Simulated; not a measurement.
# Ti2Bi4, a composed functional: a self-consistent calculation at fixed positions

Program: an electronic-structure code (development build), plane waves with its own PAW datasets. The cell is a known structure type with other elements put in, at an estimated volume. It was generated, and needn't be a real material.

## Input

Lengths are in Å, energies in eV and positions fractional. Keys for the starting density, mixing and convergence are left out.

```yaml
crystal:
  lattice:
    - [0.0, 4.070106, 4.070106]
    - [4.070106, 0.0, 4.070106]
    - [4.070106, 4.070106, 0.0]
  atoms:
    - { symbol: Ti, position: [0.0, 0.0, 0.0], spin: 1.0 }
    - { symbol: Ti, position: [0.25, 0.25, 0.25], spin: 1.0 }
    - { symbol: Bi, position: [0.625, 0.625, 0.625] }
    - { symbol: Bi, position: [0.125, 0.625, 0.625] }
    - { symbol: Bi, position: [0.625, 0.625, 0.125] }
    - { symbol: Bi, position: [0.625, 0.125, 0.625] }
kpoints:
  mp_grid: { grid: [4, 4, 4], shift: [0, 0, 0] }
magnetization:
  spin_polarized: true
scf:
  occupations: { method: fermi_dirac }
hamiltonian:
  pseudopotentials: { kind: paw }
  xc: { exchange: pbe, correlation: pbe, exx: { coeff: 0.171 } }
basis:
  ecutwfc: 420
```

## Result

- Free energy: -54579.2669 eV per cell, -9096.5445 eV per atom (its zero depends on the PAW datasets)
- Energy extrapolated to zero smearing: -54579.2377 eV per cell
- Valence electrons: 84
- k-points at the start of the run: 8
- Spin: collinear
- Total spin moment of the cell: about 5.0 μB

Electrons near each atom are the smooth valence density's integral over a sphere (radii in Å: Ti 1.40, Bi 1.40). The spheres may overlap, only waves up to 11 Å⁻¹ are summed, and the values aren't ionic charges. The spin moments are the program's own, from other spheres that don't overlap.

| Atom | Electrons | Spin moment, μB |
|---|---|---|
| Ti 1 | 10.59 | 2.15 |
| Ti 2 | 10.59 | 2.15 |
| Bi 3 | 13.18 | -0.05 |
| Bi 4 | 13.18 | -0.05 |
| Bi 5 | 13.18 | -0.05 |
| Bi 6 | 13.18 | -0.05 |

Long-wave Fourier components of the smooth valence density, as the integral over the cell of the density times exp(-iG·r), in electrons:

| h k l | d, Å | Re | Im |
|---|---|---|---|
| 0 0 1 | 4.700 | -6.37 | 6.37 |
| 0 1 0 | 4.700 | -6.37 | 6.37 |
| 1 0 0 | 4.700 | -6.37 | 6.37 |
| 1 1 1 | 4.700 | -6.37 | -6.37 |
| 0 1 -1 | 2.878 | 14.1 | 0.00 |
| 1 0 -1 | 2.878 | 14.1 | 0.00 |
| 1 1 2 | 2.878 | 14.1 | 0.00 |
| 1 -1 0 | 2.878 | 14.1 | 0.00 |
| 1 2 1 | 2.878 | 14.1 | 0.00 |
| 2 1 1 | 2.878 | 14.1 | 0.00 |
| 0 1 2 | 2.454 | 14.8 | 14.8 |
| 0 2 1 | 2.454 | 14.8 | 14.8 |
| 1 0 2 | 2.454 | 14.8 | 14.8 |
| 1 1 -1 | 2.454 | 14.8 | -14.8 |

This state isn't known to be the ground state.
